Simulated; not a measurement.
# Te4Se2La2, RPBE with spin-orbit coupling: a self-consistent calculation at fixed positions

Program: an electronic-structure code (development build), plane waves with its own PAW datasets. The cell is strained, with displaced atoms. It was generated, and needn't be a real material.

## Input

Lengths are in Å, energies in eV and positions fractional. Keys for the starting density, mixing and convergence are left out.

```yaml
crystal:
  lattice:
    - [4.225392, 0.059201, 0.0552]
    - [1.937656, -12.712934, 0.040049]
    - [-0.055353, 0.004222, -4.314419]
  atoms:
    - { symbol: Te, position: [0.91712, 0.144752, 0.739897] }
    - { symbol: Te, position: [0.068119, 0.854045, 0.266565] }
    - { symbol: Te, position: [0.578219, 0.852347, 0.761678] }
    - { symbol: Te, position: [0.441637, 0.142858, 0.261843] }
    - { symbol: Se, position: [0.301023, 0.403943, 0.743755] }
    - { symbol: Se, position: [0.710904, 0.592702, 0.251481] }
    - { symbol: La, position: [0.186203, 0.645594, 0.752934] }
    - { symbol: La, position: [0.824705, 0.348876, 0.24857] }
kpoints:
  mp_grid: { grid: [4, 2, 4], shift: [0.5, 0.5, 0.5] }
magnetization:
  noncollinear: true
  spin_orbit: true
scf:
  occupations: { method: fermi_dirac }
hamiltonian:
  pseudopotentials: { kind: paw_fr }
  xc: rpbe
basis:
  ecutwfc: 420
```

## Result

- Free energy: -51456.3614 eV per cell, -6432.0452 eV per atom (its zero depends on the PAW datasets)
- Energy extrapolated to zero smearing: -51456.3518 eV per cell
- Valence electrons: 118
- k-points at the start of the run: 16
- Spin: spinor wavefunctions, with every site's spin moment under 0.01 μB

Electrons near each atom are the smooth valence density's integral over a sphere (radii in Å: Te 1.40, Se 1.40, La 1.40). The spheres may overlap, only waves up to 11 Å⁻¹ are summed, and the values aren't ionic charges.

| Atom | Electrons |
|---|---|
| Te 1 | 14.10 |
| Te 2 | 14.08 |
| Te 3 | 14.09 |
| Te 4 | 14.10 |
| Se 5 | 15.12 |
| Se 6 | 15.12 |
| La 7 | 8.18 |
| La 8 | 8.18 |

Long-wave Fourier components of the smooth valence density, as the integral over the cell of the density times exp(-iG·r), in electrons:

| h k l | d, Å | Re | Im |
|---|---|---|---|
| 0 1 0 | 12.739 | -0.41 | -0.13 |
| 0 2 0 | 6.369 | -7.97 | -0.20 |
| 0 0 1 | 4.313 | -2.49 | 0.03 |
| 0 3 0 | 4.246 | -26.4 | -0.44 |
| 1 0 0 | 4.185 | -2.50 | 2.41 |
| 1 1 0 | 4.148 | -1.58 | 2.16 |
| 0 1 -1 | 4.089 | -5.49 | 1.44 |
| 0 1 1 | 4.082 | 3.91 | 1.05 |
| 1 -1 0 | 3.824 | 7.26 | 0.21 |
| 1 2 0 | 3.740 | 9.62 | 0.05 |
| 0 2 -1 | 3.576 | 12.8 | 1.32 |
| 0 2 1 | 3.567 | -12.5 | 0.11 |
| 1 -2 0 | 3.297 | -17.0 | -0.83 |
| 1 3 0 | 3.208 | -15.9 | -0.71 |

This state isn't known to be the ground state.
